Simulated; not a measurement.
# Si2S2Hf2, HSE06: a self-consistent calculation at fixed positions

Program: an electronic-structure code (development build), plane waves with its own PAW datasets. The cell is strained, with displaced atoms. It was generated, and needn't be a real material.

## Input

Lengths are in Å, energies in eV and positions fractional. Keys for the starting density, mixing and convergence are left out.

```yaml
crystal:
  lattice:
    - [3.524988, -0.001182, -0.00346]
    - [-0.001182, 3.489335, 0.027915]
    - [-0.007864, 0.063443, 8.007495]
  atoms:
    - { symbol: Si, position: [0.978873, 0.058666, 0.00558] }
    - { symbol: Si, position: [0.540809, 0.40367, 0.000438] }
    - { symbol: S, position: [0.992948, 0.504491, 0.631676] }
    - { symbol: S, position: [0.448364, 0.066205, 0.363708] }
    - { symbol: Hf, position: [0.063873, 0.548764, 0.273073] }
    - { symbol: Hf, position: [0.499047, 0.977966, 0.728128] }
kpoints:
  mp_grid: { grid: [3, 3, 2], shift: [0, 0, 0] }
magnetization:
  spin_polarized: false
scf:
  occupations: { method: fermi_dirac }
hamiltonian:
  pseudopotentials: { kind: paw }
  xc: hse06
basis:
  ecutwfc: 420
```

## Result

The hybrid ran on the mesh above. Its free energy and density were then corrected to a 5×5×3 mesh, by adding the change that a PBE run showed between the two meshes.

- Free energy: -34525.4643 eV per cell, -5754.2441 eV per atom (its zero depends on the PAW datasets)
- Valence electrons: 72
- k-points at the start of the run: 10
- Spin: not polarised

Electrons near each atom are the smooth valence density's integral over a sphere (radii in Å: Si 1.40, S 1.32, Hf 1.40). The spheres may overlap, only waves up to 11 Å⁻¹ are summed, and the values aren't ionic charges.

| Atom | Electrons |
|---|---|
| Si 1 | 4.03 |
| Si 2 | 4.01 |
| S 3 | 5.59 |
| S 4 | 5.73 |
| Hf 5 | 24.22 |
| Hf 6 | 24.01 |

Long-wave Fourier components of the smooth valence density, as the integral over the cell of the density times exp(-iG·r), in electrons:

| h k l | d, Å | Re | Im |
|---|---|---|---|
| 0 0 1 | 8.007 | -7.14 | -0.21 |
| 0 0 2 | 4.003 | -35.8 | 0.14 |
| 1 0 0 | 3.525 | -1.28 | -7.90 |
| 0 1 0 | 3.489 | 0.57 | 5.59 |
| 1 0 -1 | 3.228 | 7.75 | 32.4 |
| 1 0 1 | 3.224 | -7.85 | -28.1 |
| 0 1 1 | 3.217 | 2.36 | 28.9 |
| 0 1 -1 | 3.180 | -1.52 | -32.1 |
| 0 0 3 | 2.669 | 17.9 | -0.09 |
| 0 1 2 | 2.651 | -0.44 | -11.9 |
| 1 0 -2 | 2.648 | -1.16 | 2.19 |
| 1 0 2 | 2.643 | 3.98 | 10.8 |
| 0 1 -2 | 2.610 | -0.76 | -2.59 |
| 1 -1 0 | 2.481 | -32.1 | 1.94 |

This state isn't known to be the ground state.
